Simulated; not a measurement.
# LuB2Co3, PBE with spin-orbit coupling: a self-consistent calculation at fixed positions

Program: an electronic-structure code (development build), plane waves with its own PAW datasets. The cell is strained, with displaced atoms. It was generated, and needn't be a real material.

## Input

Lengths are in Å, energies in eV and positions fractional. Keys for the starting density, mixing and convergence are left out.

```yaml
crystal:
  lattice:
    - [4.920933, -0.009808, 0.025367]
    - [-2.46896, 4.313475, 0.068275]
    - [0.015525, 0.057214, 3.032861]
  atoms:
    - { symbol: Lu, position: [0.992531, 0.980412, 0.992039] }
    - { symbol: B, position: [0.346958, 0.674761, 0.970605] }
    - { symbol: B, position: [0.65099, 0.330392, 0.982558] }
    - { symbol: Co, position: [0.499275, 0.991307, 0.500008], spin: 3, spin_axis: [0.99998, -0.00199, 0.00515] }
    - { symbol: Co, position: [0.512478, 0.489263, 0.509891], spin: 3, spin_axis: [0.99998, -0.00199, 0.00515] }
    - { symbol: Co, position: [0.992567, 0.485481, 0.49106], spin: 3, spin_axis: [0.99998, -0.00199, 0.00515] }
kpoints:
  mp_grid: { grid: [4, 4, 6], shift: [0.0, 0.0, 0.0] }
magnetization:
  noncollinear: true
  spin_orbit: true
scf:
  occupations: { method: fermi_dirac }
hamiltonian:
  pseudopotentials: { kind: paw_fr }
  xc: pbe
basis:
  ecutwfc: 420
```

## Result

The moments were held by a constraint that the input above leaves out: spin_locking {"lock_directions": true}.

- Free energy: -30443.5589 eV per cell, -5073.9265 eV per atom (its zero depends on the PAW datasets)
- Energy extrapolated to zero smearing: -30443.5013 eV per cell
- Valence electrons: 82
- k-points at the start of the run: 96
- Spin: spinor wavefunctions, with every site's spin moment under 0.01 μB

Electrons near each atom are the smooth valence density's integral over a sphere (radii in Å: Lu 1.40, B 1.15, Co 1.39). The spheres may overlap, only waves up to 11 Å⁻¹ are summed, and the values aren't ionic charges.

| Atom | Electrons |
|---|---|
| Lu 1 | 23.00 |
| B 2 | 3.04 |
| B 3 | 3.16 |
| Co 4 | 17.47 |
| Co 5 | 17.54 |
| Co 6 | 17.34 |

Long-wave Fourier components of the smooth valence density, as its integral over the cell times exp(-iG·r), in electrons:

| h k l | d, Å | Re | Im |
|---|---|---|---|
| 0 1 0 | 4.306 | 3.81 | 1.03 |
| 1 -1 0 | 4.280 | 3.79 | -2.35 |
| 1 0 0 | 4.265 | 3.45 | 2.70 |
| 0 0 1 | 3.031 | -18.0 | 1.41 |
| 0 1 1 | 2.524 | 25.4 | 3.60 |
| 1 0 1 | 2.504 | 25.4 | -1.43 |
| 1 -1 -1 | 2.485 | 25.5 | -2.56 |
| 1 -2 0 | 2.484 | 5.60 | -0.81 |
| 1 1 0 | 2.475 | 5.54 | 0.17 |
| 1 -1 1 | 2.462 | 25.6 | 1.33 |
| 2 -1 0 | 2.460 | 5.85 | 1.61 |
| 1 0 -1 | 2.439 | 25.0 | 0.13 |
| 0 1 -1 | 2.436 | 25.2 | 2.45 |
| 0 2 0 | 2.153 | 42.4 | 7.65 |
